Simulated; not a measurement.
# F4Ni2, PBE0: a self-consistent calculation at fixed positions

Program: an electronic-structure code (development build), plane waves with its own PAW datasets. The cell is strained, with displaced atoms. It was generated, and needn't be a real material.

## Input

Lengths are in Å, energies in eV and positions fractional. Keys for the starting density, mixing and convergence are left out.

```yaml
crystal:
  lattice:
    - [4.600197, -0.088177, 0.028692]
    - [-0.088177, 4.585923, 0.035532]
    - [0.019028, 0.023564, 2.985369]
  atoms:
    - { symbol: F, position: [0.304883, 0.300486, 0.003837] }
    - { symbol: F, position: [0.181001, 0.800769, 0.49453] }
    - { symbol: F, position: [0.702163, 0.693804, 0.990211] }
    - { symbol: F, position: [0.799998, 0.196977, 0.501028] }
    - { symbol: Ni, position: [0.00874, 0.988779, 0.002026], spin: 2.0 }
    - { symbol: Ni, position: [0.498622, 0.496706, 0.512681], spin: -2.0 }
kpoints:
  mp_grid: { grid: [4, 4, 6], shift: [0, 0, 0] }
magnetization:
  spin_polarized: true
scf:
  occupations: { method: fermi_dirac }
hamiltonian:
  pseudopotentials: { kind: paw }
  xc: pbe0
basis:
  ecutwfc: 420
```

## Result

- Free energy: -14911.6767 eV per cell, -2485.2794 eV per atom (its zero depends on the PAW datasets)
- Energy extrapolated to zero smearing: -14911.6767 eV per cell
- Valence electrons: 64
- k-points at the start of the run: 52
- Spin: collinear
- Total spin moment of the cell: about 0.0 μB

Electrons near each atom are the smooth valence density's integral over a sphere (radii in Å: F 0.96, Ni 1.38). The spheres may overlap, only waves up to 11 Å⁻¹ are summed, and the values aren't ionic charges. The spin moments are the program's own, from other spheres that don't overlap.

| Atom | Electrons | Spin moment, μB |
|---|---|---|
| F 1 | 6.82 | -0.03 |
| F 2 | 6.82 | 0.04 |
| F 3 | 6.81 | -0.03 |
| F 4 | 6.78 | 0.03 |
| Ni 5 | 17.97 | 1.72 |
| Ni 6 | 17.80 | -1.73 |

Long-wave Fourier components of the smooth valence density, as its integral over the cell times exp(-iG·r), in electrons:

| h k l | d, Å | Re | Im |
|---|---|---|---|
| 1 0 0 | 4.597 | 0.60 | -0.59 |
| 0 1 0 | 4.583 | -0.13 | 0.70 |
| 1 -1 0 | 3.310 | 30.5 | -2.84 |
| 1 1 0 | 3.185 | 29.8 | 1.41 |
| 0 0 1 | 2.985 | 0.03 | 0.95 |
| 0 1 1 | 2.520 | 17.9 | -0.21 |
| 1 0 1 | 2.519 | 17.2 | -1.97 |
| 1 0 -1 | 2.489 | 18.3 | 0.52 |
| 0 1 -1 | 2.483 | 18.1 | 2.26 |
| 2 0 0 | 2.299 | 9.23 | -1.56 |
| 0 2 0 | 2.292 | 8.69 | 1.77 |
| 1 -1 -1 | 2.219 | 15.8 | -2.31 |
| 1 -1 1 | 2.214 | 15.5 | -0.26 |
| 1 1 1 | 2.200 | -15.5 | -0.21 |

This state isn't known to be the ground state.
